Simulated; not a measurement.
# Au3Hf, PBE: a self-consistent calculation at fixed positions

Program: an electronic-structure code (development build), plane waves with its own PAW datasets. The cell is a known structure type with other elements put in, then strained and with its atoms displaced. It was generated, and needn't be a real material.

## Input

Lengths are in Å, energies in eV and positions fractional. Keys for the starting density, mixing and convergence are left out.

```yaml
crystal:
  lattice:
    - [4.29015, -0.007959, -0.026163]
    - [-0.007959, 4.364991, 0.037327]
    - [-0.026163, 0.037327, 4.374682]
  atoms:
    - { symbol: Au, position: [0.057904, 0.431239, 0.517719] }
    - { symbol: Au, position: [0.535717, 0.990955, 0.539818] }
    - { symbol: Au, position: [0.459856, 0.511204, 0.957394] }
    - { symbol: Hf, position: [0.000213, 0.006277, 0.995142] }
kpoints:
  mp_grid: { grid: [4, 4, 4], shift: [0.0, 0.0, 0.5] }
magnetization:
  spin_polarized: false
scf:
  occupations: { method: fermi_dirac }
  lower_state_search: "off"
hamiltonian:
  pseudopotentials: { kind: paw }
  xc: pbe
basis:
  ecutwfc: 420
```

## Result

- Free energy: -55169.7300 eV per cell, -13792.4325 eV per atom (its zero depends on the PAW datasets)
- Energy extrapolated to zero smearing: -55169.6781 eV per cell
- Valence electrons: 83
- k-points at the start of the run: 32
- Spin: not polarised

Electrons near each atom are the smooth valence density's integral over a sphere (radii in Å: Au 1.40, Hf 1.40). The spheres may overlap, only waves up to 11 Å⁻¹ are summed, and the values aren't ionic charges.

| Atom | Electrons |
|---|---|
| Au 1 | 17.90 |
| Au 2 | 17.85 |
| Au 3 | 17.89 |
| Hf 4 | 23.69 |

Long-wave Fourier components of the smooth valence density, as its integral over the cell times exp(-iG·r), in electrons:

| h k l | d, Å | Re | Im |
|---|---|---|---|
| 0 0 1 | 4.374 | 5.93 | 9.98 |
| 0 1 0 | 4.364 | 7.28 | -5.21 |
| 1 0 0 | 4.290 | 5.78 | -5.68 |
| 0 1 1 | 3.116 | 5.42 | 3.69 |
| 1 0 -1 | 3.081 | 5.95 | 2.81 |
| 1 -1 0 | 3.065 | 9.03 | 16.3 |
| 0 1 -1 | 3.063 | 5.06 | 5.24 |
| 1 1 0 | 3.054 | 5.56 | 2.55 |
| 1 0 1 | 3.044 | 7.14 | -5.41 |
| 1 -1 -1 | 2.535 | 42.5 | -5.82 |
| 1 1 1 | 2.508 | 42.4 | -0.30 |
| 1 1 -1 | 2.500 | 43.8 | 0.67 |
| 1 -1 1 | 2.486 | 37.1 | -6.06 |
| 0 0 2 | 2.187 | 35.3 | -0.77 |

This state isn't known to be the ground state.
